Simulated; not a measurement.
# Se2K2Cu2, r2SCAN: a self-consistent calculation at fixed positions

Program: an electronic-structure code (development build), plane waves with its own PAW datasets. The cell matches entry 7221372 of the Crystallography Open Database, at 0.996 times its volume per atom.

## Input

Lengths are in Å, energies in eV and positions fractional. Keys for the starting density, mixing and convergence are left out.

```yaml
crystal:
  lattice:
    - [4.174133, 0.0, 0.0]
    - [-2.087066, 3.614909, 0.0]
    - [0.0, 0.0, 9.526609]
  atoms:
    - { symbol: Se, position: [0.3333, 0.6667, 0.25] }
    - { symbol: Se, position: [0.6666, 0.3333, 0.75] }
    - { symbol: K, position: [0.0, 0.0, 0.0] }
    - { symbol: K, position: [0.0, 0.0, 0.5] }
    - { symbol: Cu, position: [0.3333, 0.6667, 0.75] }
    - { symbol: Cu, position: [0.6666, 0.3333, 0.25] }
kpoints:
  mp_grid: { grid: [5, 5, 2], shift: [0.0, 0.0, 0.0] }
magnetization:
  spin_polarized: false
scf:
  occupations: { method: fermi_dirac, width: 0.0561 }
  lower_state_search: "off"
hamiltonian:
  pseudopotentials: { kind: paw }
  xc: r2scan
basis:
  ecutwfc: 500
```

## Result

- Free energy: -27308.5129 eV per cell, -4551.4188 eV per atom (its zero depends on the PAW datasets)
- Energy extrapolated to zero smearing: -27308.5128 eV per cell
- Valence electrons: 88
- k-points at the start of the run: 18
- Spin: not polarised

Electrons near each atom are the smooth valence density's integral over a sphere (radii in Å: Se 1.40, K 1.40, Cu 1.40). The spheres may overlap, only waves up to 11 Å⁻¹ are summed, and the values aren't ionic charges.

| Atom | Electrons |
|---|---|
| Se 1 | 15.17 |
| Se 2 | 15.17 |
| K 3 | 7.83 |
| K 4 | 7.83 |
| Cu 5 | 18.57 |
| Cu 6 | 18.57 |

Long-wave Fourier components of the smooth valence density, as its integral over the cell times exp(-iG·r), in electrons:

| h k l | d, Å | Re | Im |
|---|---|---|---|
| 0 0 2 | 4.763 | -47.5 | 0.00 |
| 0 1 0 | 3.615 | -16.2 | 0.00 |
| 1 0 0 | 3.615 | -16.2 | -0.01 |
| 1 -1 0 | 3.615 | -16.2 | -0.01 |
| 0 1 1 | 3.380 | -6.17 | 0.00 |
| 0 1 -1 | 3.380 | 6.17 | 0.00 |
| 1 0 1 | 3.380 | 6.17 | 0.00 |
| 1 0 -1 | 3.380 | -6.17 | 0.00 |
| 1 -1 1 | 3.380 | -6.17 | 0.00 |
| 1 -1 -1 | 3.380 | 6.17 | 0.00 |
| 0 1 2 | 2.880 | 34.6 | 0.00 |
| 0 1 -2 | 2.880 | 34.6 | 0.00 |
| 1 0 2 | 2.880 | 34.7 | 0.01 |
| 1 0 -2 | 2.880 | 34.7 | 0.01 |

This state isn't known to be the ground state.
